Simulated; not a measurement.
# Cl4, PBE: a self-consistent calculation at fixed positions

Program: an electronic-structure code (development build), plane waves with its own PAW datasets. The cell is a known structure type with other elements put in, at an estimated volume. It was generated, and needn't be a real material.

## Input

Lengths are in Å, energies in eV and positions fractional. Keys for the starting density, mixing and convergence are left out.

```yaml
crystal:
  lattice:
    - [3.106871, 2.115744, 0.0]
    - [3.106871, -2.115744, 0.0]
    - [0.0, 0.0, -8.194396]
  atoms:
    - { symbol: Cl, position: [0.1381, 0.8619, 0.8891] }
    - { symbol: Cl, position: [0.3619, 0.6381, 0.3891] }
    - { symbol: Cl, position: [0.8619, 0.1381, 0.1109] }
    - { symbol: Cl, position: [0.6381, 0.3619, 0.6109] }
kpoints:
  mp_grid: { grid: [5, 5, 3], shift: [0.5, 0.5, 0.5] }
magnetization:
  spin_polarized: false
scf:
  occupations: { method: fermi_dirac }
  lower_state_search: "off"
hamiltonian:
  pseudopotentials: { kind: paw }
  xc: pbe
basis:
  ecutwfc: 420
```

## Result

- Free energy: -4317.6550 eV per cell, -1079.4138 eV per atom (its zero depends on the PAW datasets)
- Energy extrapolated to zero smearing: -4317.6549 eV per cell
- Valence electrons: 28
- k-points at the start of the run: 18
- Spin: not polarised

Electrons near each atom are the smooth valence density's integral over a sphere (radii in Å: Cl 1.28). The spheres may overlap, only waves up to 11 Å⁻¹ are summed, and the values aren't ionic charges.

| Atom | Electrons |
|---|---|
| Cl 1 | 6.05 |
| Cl 2 | 6.05 |
| Cl 3 | 6.05 |
| Cl 4 | 6.05 |

Long-wave Fourier components of the smooth valence density, as its integral over the cell times exp(-iG·r), in electrons:

| h k l | d, Å | Re | Im |
|---|---|---|---|
| 0 0 2 | 4.097 | 3.39 | 0.00 |
| 0 1 1 | 3.217 | 7.28 | 0.00 |
| 0 1 -1 | 3.217 | 7.28 | 0.00 |
| 1 0 1 | 3.217 | 7.28 | 0.00 |
| 1 0 -1 | 3.217 | 7.28 | 0.00 |
| 1 1 0 | 3.107 | 13.8 | 0.00 |
| 0 1 2 | 2.660 | -8.48 | 0.00 |
| 0 1 -2 | 2.660 | 8.48 | 0.00 |
| 1 0 2 | 2.660 | 8.48 | 0.00 |
| 1 0 -2 | 2.660 | -8.48 | 0.00 |
| 1 1 2 | 2.476 | 1.79 | 0.00 |
| 1 1 -2 | 2.476 | 1.79 | 0.00 |
| 0 1 3 | 2.153 | -2.65 | 0.00 |
| 0 1 -3 | 2.153 | -2.65 | 0.00 |

This state isn't known to be the ground state.
